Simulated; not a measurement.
# N2Nb2Cr2, a composed functional: a self-consistent calculation at fixed positions

Program: an electronic-structure code (development build), plane waves with its own PAW datasets. The cell is a slab in vacuum. It was generated, and needn't be a real material.

## Input

Lengths are in Å, energies in eV and positions fractional. Keys for the starting density, mixing and convergence are left out.

```yaml
crystal:
  lattice:
    - [2.949866, 0.0, 0.0]
    - [-0.020688, 7.426054, 0.0]
    - [0.0, 0.0, 13.354197]
  atoms:
    - { symbol: "N", position: [0.503017, 0.329484, 0.045392], spin: 0.0 }
    - { symbol: "N", position: [0.025563, 0.662674, 0.195134], spin: 0.0 }
    - { symbol: Nb, position: [0.562746, 0.669531, 0.053329], spin: 1.0 }
    - { symbol: Nb, position: [0.968677, 0.332881, 0.179013], spin: 1.0 }
    - { symbol: Cr, position: [0.466758, 0.058134, 0.05207], spin: 3.0 }
    - { symbol: Cr, position: [0.017099, 0.895916, 0.149209], spin: 3.0 }
kpoints:
  mp_grid: { grid: [6, 3, 1], shift: [0.5, 0.0, 0.0] }
magnetization:
  spin_polarized: true
scf:
  occupations: { method: fermi_dirac, width: 0.018 }
hamiltonian:
  pseudopotentials: { kind: paw }
  xc: { exchange: r2scan, correlation: pbesol }
basis:
  ecutwfc: 500
```

## Result

- Free energy: -16679.9968 eV per cell, -2779.9995 eV per atom (its zero depends on the PAW datasets)
- Energy extrapolated to zero smearing: -16679.9963 eV per cell
- Valence electrons: 64
- k-points at the start of the run: 9
- Spin: collinear
- Total spin moment of the cell: about 3.3 μB

Electrons near each atom are the smooth valence density's integral over a sphere (radii in Å: N 1.02, Nb 1.40, Cr 1.40). The spheres may overlap, only waves up to 11 Å⁻¹ are summed, and the values aren't ionic charges. The spin moments are the program's own, from other spheres that don't overlap.

| Atom | Electrons | Spin moment, μB |
|---|---|---|
| N 1 | 4.69 | -0.19 |
| N 2 | 4.75 | 0.02 |
| Nb 3 | 11.23 | 0.72 |
| Nb 4 | 11.06 | 0.49 |
| Cr 5 | 13.53 | 2.53 |
| Cr 6 | 14.03 | -1.77 |

Long-wave Fourier components of the smooth valence density, as the integral over the cell of the density times exp(-iG·r), in electrons:

| h k l | d, Å | Re | Im |
|---|---|---|---|
| 0 0 1 | 13.354 | 44.6 | -36.8 |
| 0 1 0 | 7.426 | 6.42 | 3.25 |
| 0 0 2 | 6.677 | 8.41 | -41.1 |
| 0 1 1 | 6.490 | 8.86 | 0.26 |
| 0 1 -1 | 6.490 | 4.76 | 4.88 |
| 0 1 2 | 4.965 | 8.66 | -5.99 |
| 0 1 -2 | 4.965 | 1.99 | 6.82 |
| 0 0 3 | 4.451 | -9.54 | -20.4 |
| 0 1 3 | 3.818 | 2.44 | -10.8 |
| 0 1 -3 | 3.818 | -2.71 | 6.08 |
| 0 2 0 | 3.713 | -1.90 | 3.22 |
| 0 2 1 | 3.577 | 7.70 | 0.95 |
| 0 2 -1 | 3.577 | -6.67 | -4.28 |
| 0 0 4 | 3.338 | -3.63 | -3.92 |

This state isn't known to be the ground state.
